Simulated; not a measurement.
# NiF, PBE: a self-consistent calculation at fixed positions

Program: an electronic-structure code (development build), plane waves with its own PAW datasets. The cell is a known structure type with other elements put in, then strained and with its atoms displaced. It was generated, and needn't be a real material.

## Input

Lengths are in Å, energies in eV and positions fractional. Keys for the starting density, mixing and convergence are left out.

```yaml
crystal:
  lattice:
    - [0.017613, 2.281351, 2.266415]
    - [2.195651, 0.039986, 2.244042]
    - [2.210227, 2.273555, 0.02541]
  atoms:
    - { symbol: Ni, position: [0.986665, 0.990528, 0.989322] }
    - { symbol: F, position: [0.480817, 0.510086, 0.522004] }
kpoints:
  mp_grid: { grid: [7, 7, 7], shift: [0.0, 0.5, 0.0] }
magnetization:
  spin_polarized: false
scf:
  occupations: { method: gaussian, width: 0.0372 }
  lower_state_search: "off"
hamiltonian:
  pseudopotentials: { kind: paw }
  xc: pbe
basis:
  ecutwfc: 420
```

## Result

- Free energy: -6645.8632 eV per cell, -3322.9316 eV per atom (its zero depends on the PAW datasets)
- Energy extrapolated to zero smearing: -6645.8614 eV per cell
- Valence electrons: 25
- k-points at the start of the run: 172
- Spin: not polarised

Electrons near each atom are the smooth valence density's integral over a sphere (radii in Å: Ni 1.38, F 0.96). The spheres may overlap, only waves up to 11 Å⁻¹ are summed, and the values aren't ionic charges.

| Atom | Electrons |
|---|---|
| Ni 1 | 17.32 |
| F 2 | 6.67 |

Long-wave Fourier components of the smooth valence density, as its integral over the cell times exp(-iG·r), in electrons:

| h k l | d, Å | Re | Im |
|---|---|---|---|
| 1 1 1 | 2.607 | 7.45 | 3.05 |
| 1 0 0 | 2.580 | 7.66 | 0.46 |
| 0 0 1 | 2.569 | 7.68 | 1.52 |
| 0 1 0 | 2.547 | 7.61 | 1.05 |
| 1 0 1 | 2.257 | 15.9 | 1.67 |
| 1 1 0 | 2.242 | 15.8 | 1.90 |
| 0 1 1 | 2.194 | 15.5 | 0.58 |
| 2 1 1 | 1.608 | 11.2 | 2.62 |
| 1 1 2 | 1.585 | 11.0 | 1.70 |
| 0 1 -1 | 1.574 | 11.3 | 0.15 |
| 1 2 1 | 1.569 | 10.9 | 1.83 |
| 1 0 -1 | 1.567 | 11.1 | 0.87 |
| 1 -1 0 | 1.562 | 11.1 | 0.72 |
| 2 1 2 | 1.370 | 4.37 | 2.70 |

This state isn't known to be the ground state.
